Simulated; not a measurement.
# Pu2Cl6, PBE: a self-consistent calculation at fixed positions

Program: an electronic-structure code (development build), plane waves with its own PAW datasets. The cell matches entry 1536863 of the Crystallography Open Database, at 1.043 times its volume per atom.

## Input

Lengths are in Å, energies in eV and positions fractional. Keys for the starting density, mixing and convergence are left out.

```yaml
crystal:
  lattice:
    - [7.483705, 0.0, 0.0]
    - [-3.741852, 6.481081, 0.0]
    - [0.0, 0.0, 4.297553]
  atoms:
    - { symbol: Pu, position: [0.3333, 0.6667, 0.25] }
    - { symbol: Pu, position: [0.6666, 0.3333, 0.75] }
    - { symbol: Cl, position: [0.375, 0.292, 0.25] }
    - { symbol: Cl, position: [0.083, 0.375, 0.75] }
    - { symbol: Cl, position: [0.708, 0.083, 0.25] }
    - { symbol: Cl, position: [0.625, 0.708, 0.75] }
    - { symbol: Cl, position: [0.917, 0.625, 0.25] }
    - { symbol: Cl, position: [0.292, 0.917, 0.75] }
kpoints:
  mp_grid: { grid: [3, 3, 4], shift: [0.0, 0.0, 0.5] }
magnetization:
  spin_polarized: false
scf:
  occupations: { method: fermi_dirac }
  lower_state_search: "off"
hamiltonian:
  pseudopotentials: { kind: paw }
  xc: pbe
basis:
  ecutwfc: 420
```

## Result

- Free energy: -36630.4934 eV per cell, -4578.8117 eV per atom (its zero depends on the PAW datasets)
- Energy extrapolated to zero smearing: -36629.7500 eV per cell
- Valence electrons: 74
- k-points at the start of the run: 10
- Spin: not polarised

Electrons near each atom are the smooth valence density's integral over a sphere (radii in Å: Pu 1.40, Cl 1.28). The spheres may overlap, only waves up to 11 Å⁻¹ are summed, and the values aren't ionic charges.

| Atom | Electrons |
|---|---|
| Pu 1 | 13.02 |
| Pu 2 | 13.02 |
| Cl 3 | 6.21 |
| Cl 4 | 6.21 |
| Cl 5 | 6.21 |
| Cl 6 | 6.21 |
| Cl 7 | 6.21 |
| Cl 8 | 6.21 |

Long-wave Fourier components of the smooth valence density, as the integral over the cell of the density times exp(-iG·r), in electrons:

| h k l | d, Å | Re | Im |
|---|---|---|---|
| 0 1 0 | 6.481 | -14.2 | 0.00 |
| 1 0 0 | 6.481 | -14.2 | 0.00 |
| 1 -1 0 | 6.481 | -14.2 | 0.00 |
| 1 1 0 | 3.742 | 7.91 | 0.01 |
| 1 -2 0 | 3.742 | 7.91 | 0.01 |
| 2 -1 0 | 3.742 | 7.91 | 0.01 |
| 0 1 1 | 3.582 | 8.96 | 0.00 |
| 0 1 -1 | 3.582 | -8.96 | 0.00 |
| 1 0 1 | 3.582 | -8.96 | 0.00 |
| 1 0 -1 | 3.582 | 8.96 | 0.00 |
| 1 -1 1 | 3.582 | 8.96 | 0.00 |
| 1 -1 -1 | 3.582 | -8.96 | 0.00 |
| 0 2 0 | 3.240 | -10.8 | 0.00 |
| 2 0 0 | 3.240 | -10.7 | 0.00 |

This state isn't known to be the ground state.
